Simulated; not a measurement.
# AgO2Fe, a composed functional: a self-consistent calculation at fixed positions

Program: an electronic-structure code (development build), plane waves with its own PAW datasets. The cell is strained, with displaced atoms. It was generated, and needn't be a real material.

## Input

Lengths are in Å, energies in eV and positions fractional. Keys for the starting density, mixing and convergence are left out.

```yaml
crystal:
  lattice:
    - [2.960346, 0.001111, 0.033323]
    - [-1.479211, 2.574131, -0.017252]
    - [-1.411908, 0.856279, 5.978826]
  atoms:
    - { symbol: Ag, position: [0.977975, 0.983474, 0.982551] }
    - { symbol: O, position: [0.112981, 0.894119, 0.333824] }
    - { symbol: O, position: [0.872522, 0.095079, 0.665576] }
    - { symbol: Fe, position: [0.516408, 0.513463, 0.490453], spin: 4.0 }
kpoints:
  mp_grid: { grid: [7, 7, 3], shift: [0, 0, 0] }
magnetization:
  spin_polarized: true
scf:
  occupations: { method: fermi_dirac, width: 0.0428 }
hamiltonian:
  pseudopotentials: { kind: paw }
  xc:
    exchange: pbe
    correlation: pbe
    exx: { coeff: 0.309, omega: 0.214 }
basis:
  ecutwfc: 420
```

## Result

- Free energy: -13207.0818 eV per cell, -3301.7705 eV per atom (its zero depends on the PAW datasets)
- Energy extrapolated to zero smearing: -13207.0818 eV per cell
- Valence electrons: 47
- k-points at the start of the run: 74
- Spin: collinear
- Total spin moment of the cell: about 5.0 μB

Electrons near each atom are the smooth valence density's integral over a sphere (radii in Å: Ag 1.40, O 0.95, Fe 1.40). The spheres may overlap, only waves up to 11 Å⁻¹ are summed, and the values aren't ionic charges. The spin moments are the program's own, from other spheres that don't overlap.

| Atom | Electrons | Spin moment, μB |
|---|---|---|
| Ag 1 | 18.38 | 0.02 |
| O 2 | 5.84 | 0.29 |
| O 3 | 5.87 | 0.27 |
| Fe 4 | 16.11 | 3.99 |

Long-wave Fourier components of the smooth valence density, as its integral over the cell times exp(-iG·r), in electrons:

| h k l | d, Å | Re | Im |
|---|---|---|---|
| 0 0 1 | 5.995 | -3.10 | 0.99 |
| 0 0 2 | 2.997 | 19.0 | 4.08 |
| 0 1 0 | 2.549 | 7.40 | 2.22 |
| 1 0 0 | 2.548 | 6.73 | 2.82 |
| 1 -1 -1 | 2.533 | 6.96 | 0.03 |
| 1 -1 0 | 2.480 | 22.1 | 0.20 |
| 0 1 1 | 2.475 | 21.1 | 2.05 |
| 1 0 -1 | 2.456 | 22.1 | -1.21 |
| 1 0 1 | 2.248 | 11.9 | 1.66 |
| 0 1 -1 | 2.235 | 12.3 | -1.59 |
| 1 -1 -2 | 2.209 | 11.8 | -3.06 |
| 1 -1 1 | 2.108 | -5.97 | 0.85 |
| 0 1 2 | 2.093 | -6.10 | 2.31 |
| 1 0 -2 | 2.071 | -5.71 | 0.94 |

This state isn't known to be the ground state.
